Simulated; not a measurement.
# Au4Se8Na4Zn2Te2N4H8, r2SCAN: a self-consistent calculation at fixed positions

Program: an electronic-structure code (development build), plane waves with its own PAW datasets. The cell is a stack of two films. It was generated, and needn't be a real material.

## Input

Lengths are in Å, energies in eV and positions fractional. Keys for the starting density, mixing and convergence are left out.

```yaml
crystal:
  lattice:
    - [6.863781, 0.010093, 0.0292]
    - [-0.332462, -8.001993, -0.023972]
    - [0.04698, 0.031032, 11.081433]
  atoms:
    - { symbol: Au, position: [0.203797, 0.221647, 0.195941] }
    - { symbol: Au, position: [0.517769, 0.742312, 0.535023] }
    - { symbol: Au, position: [0.040658, 0.987574, 0.529131] }
    - { symbol: Au, position: [0.693057, 0.475433, 0.202714] }
    - { symbol: Se, position: [0.371138, 0.434904, 0.312187] }
    - { symbol: Se, position: [0.329267, 0.948314, 0.412881] }
    - { symbol: Se, position: [0.844663, 0.768579, 0.421144] }
    - { symbol: Se, position: [0.889309, 0.277352, 0.301172] }
    - { symbol: Na, position: [0.648959, 0.980053, 0.225502] }
    - { symbol: Na, position: [0.084473, 0.460636, 0.493157] }
    - { symbol: Na, position: [0.571607, 0.244234, 0.495452] }
    - { symbol: Na, position: [0.16841, 0.74019, 0.219984] }
    - { symbol: Se, position: [0.473843, 0.182097, 0.058829] }
    - { symbol: Se, position: [0.533057, 0.682306, 0.082785] }
    - { symbol: Se, position: [0.042886, 0.027034, 0.085283] }
    - { symbol: Se, position: [0.990355, 0.517862, 0.068579] }
    - { symbol: Zn, position: [0.609888, 0.831177, 0.874147] }
    - { symbol: Zn, position: [0.50626, 0.320458, 0.867457] }
    - { symbol: Te, position: [0.720592, 0.122188, 0.746826] }
    - { symbol: Te, position: [0.471688, 0.594806, 0.742144] }
    - { symbol: "N", position: [0.856284, 0.754468, 0.931389] }
    - { symbol: "N", position: [0.240874, 0.219907, 0.881788] }
    - { symbol: H, position: [0.918017, 0.38692, 0.64823] }
    - { symbol: H, position: [0.254942, 0.10328, 0.947482] }
    - { symbol: H, position: [0.998495, 0.58321, 0.682933] }
    - { symbol: H, position: [0.192419, 0.167918, 0.800365] }
    - { symbol: "N", position: [0.999459, 0.748757, 0.834632] }
    - { symbol: "N", position: [0.139288, 0.327981, 0.922124] }
    - { symbol: H, position: [0.980947, 0.855454, 0.798283] }
    - { symbol: H, position: [0.156819, 0.433977, 0.891316] }
    - { symbol: H, position: [0.125496, 0.773797, 0.890555] }
    - { symbol: H, position: [0.001705, 0.268404, 0.892516] }
kpoints:
  mp_grid: { grid: [3, 3, 2], shift: [0.0, 0.0, 0.5] }
magnetization:
  spin_polarized: false
scf:
  occupations: { method: fermi_dirac }
  lower_state_search: "off"
hamiltonian:
  pseudopotentials: { kind: paw }
  xc: r2scan
basis:
  ecutwfc: 500
```

## Result

- Free energy: -124736.2627 eV per cell, -3898.0082 eV per atom (its zero depends on the PAW datasets)
- Energy extrapolated to zero smearing: -124736.0545 eV per cell
- Valence electrons: 324
- k-points at the start of the run: 9
- Spin: not polarised

Electrons near each atom are the smooth valence density's integral over a sphere (radii in Å: Au 1.40, Se 1.40, Na 1.40, Zn 1.40, Te 1.40, N 1.02, H 0.66). The spheres may overlap, only waves up to 11 Å⁻¹ are summed, and the values aren't ionic charges.

| Atom | Electrons |
|---|---|
| Au 1 | 18.22 |
| Au 2 | 17.84 |
| Au 3 | 17.81 |
| Au 4 | 17.99 |
| Se 5 | 15.17 |
| Se 6 | 15.10 |
| Se 7 | 14.99 |
| Se 8 | 15.15 |
| Na 9 | 8.29 |
| Na 10 | 8.27 |
| Na 11 | 8.21 |
| Na 12 | 8.34 |
| Se 13 | 15.14 |
| Se 14 | 15.04 |
| Se 15 | 15.20 |
| Se 16 | 14.80 |
| Zn 17 | 11.38 |
| Zn 18 | 11.52 |
| Te 19 | 14.11 |
| Te 20 | 14.21 |
| N 21 | 4.82 |
| N 22 | 5.97 |
| H 23 | 0.50 |
| H 24 | 0.73 |
| H 25 | 0.44 |
| H 26 | 0.93 |
| N 27 | 5.42 |
| N 28 | 6.06 |
| H 29 | 1.08 |
| H 30 | 1.18 |
| H 31 | 0.85 |
| H 32 | 0.85 |

Long-wave Fourier components of the smooth valence density, as its integral over the cell times exp(-iG·r), in electrons:

| h k l | d, Å | Re | Im |
|---|---|---|---|
| 0 0 1 | 11.081 | 11.2 | -52.6 |
| 0 1 0 | 8.001 | -0.77 | -6.60 |
| 1 0 0 | 6.857 | -20.9 | 3.80 |
| 0 1 -1 | 6.504 | 1.98 | -37.8 |
| 0 1 1 | 6.470 | -37.6 | -12.1 |
| 1 0 1 | 5.853 | -19.5 | -20.1 |
| 1 0 -1 | 5.810 | 10.1 | 21.3 |
| 0 0 2 | 5.540 | 5.79 | -1.60 |
| 1 -1 0 | 5.321 | 39.4 | 4.72 |
| 1 1 0 | 5.100 | -1.37 | -15.7 |
| 1 -1 1 | 4.816 | -11.5 | -12.8 |
| 1 -1 -1 | 4.778 | 28.4 | -8.32 |
| 1 1 1 | 4.637 | -49.7 | 18.4 |
| 1 1 -1 | 4.628 | 0.93 | -3.58 |

This state isn't known to be the ground state.
